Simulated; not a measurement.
# BaB2O5Cu, a composed functional: a self-consistent calculation at fixed positions

Program: an electronic-structure code (development build), plane waves with its own PAW datasets. The cell is strained, with displaced atoms. It was generated, and needn't be a real material.

## Input

Lengths are in Å, energies in eV and positions fractional. Keys for the starting density, mixing and convergence are left out.

```yaml
crystal:
  lattice:
    - [3.159708, 4.517641, 0.058595]
    - [3.049103, -4.43938, -0.227134]
    - [0.509252, -0.117964, -3.888015]
  atoms:
    - { symbol: Ba, position: [0.003084, 0.01041, 0.983308] }
    - { symbol: B, position: [0.495678, 0.865214, 0.594355] }
    - { symbol: B, position: [0.118207, 0.513085, 0.421812] }
    - { symbol: O, position: [0.240894, 0.771532, 0.508034] }
    - { symbol: O, position: [0.539368, 0.093761, 0.733932] }
    - { symbol: O, position: [0.92496, 0.464355, 0.24126] }
    - { symbol: O, position: [0.677861, 0.767109, 0.526974] }
    - { symbol: O, position: [0.237622, 0.337456, 0.468597] }
    - { symbol: Cu, position: [0.600468, 0.402478, 0.478391] }
kpoints:
  mp_grid: { grid: [4, 4, 5], shift: [0.0, 0.5, 0.5] }
magnetization:
  spin_polarized: false
scf:
  occupations: { method: gaussian, width: 0.0582 }
  lower_state_search: "off"
hamiltonian:
  pseudopotentials: { kind: paw }
  xc: { exchange: { slater: 0.6, pbe: 0.4 }, correlation: lyp }
basis:
  ecutwfc: 420
```

## Result

- Free energy: -15455.7471 eV per cell, -1717.3052 eV per atom (its zero depends on the PAW datasets)
- Energy extrapolated to zero smearing: -15455.7386 eV per cell
- Valence electrons: 65
- k-points at the start of the run: 40
- Spin: not polarised

Electrons near each atom are the smooth valence density's integral over a sphere (radii in Å: Ba 1.40, B 1.15, O 0.95, Cu 1.40). The spheres may overlap, only waves up to 11 Å⁻¹ are summed, and the values aren't ionic charges.

| Atom | Electrons |
|---|---|
| Ba 1 | 7.40 |
| B 2 | 5.59 |
| B 3 | 5.95 |
| O 4 | 6.00 |
| O 5 | 5.93 |
| O 6 | 5.95 |
| O 7 | 5.91 |
| O 8 | 5.92 |
| Cu 9 | 19.76 |

Long-wave Fourier components of the smooth valence density, as the integral over the cell of the density times exp(-iG·r), in electrons:

| h k l | d, Å | Re | Im |
|---|---|---|---|
| 1 0 0 | 5.139 | -9.74 | 6.30 |
| 0 1 0 | 4.979 | -10.3 | -6.59 |
| 1 -1 0 | 4.471 | 1.83 | -11.0 |
| 0 0 1 | 3.867 | -28.9 | -1.40 |
| 0 1 1 | 3.330 | 15.5 | 14.7 |
| 1 0 1 | 3.242 | 18.5 | -11.2 |
| 1 1 0 | 3.066 | 6.14 | 0.05 |
| 1 -1 -1 | 3.023 | -1.01 | 8.70 |
| 1 0 -1 | 2.957 | 16.6 | 5.05 |
| 0 1 -1 | 2.836 | 17.1 | -8.94 |
| 1 -1 1 | 2.835 | -4.13 | 7.75 |
| 2 -1 0 | 2.717 | 6.60 | 14.2 |
| 1 -2 0 | 2.645 | 6.39 | 12.8 |
| 1 1 1 | 2.612 | -10.7 | -1.44 |

This state isn't known to be the ground state.
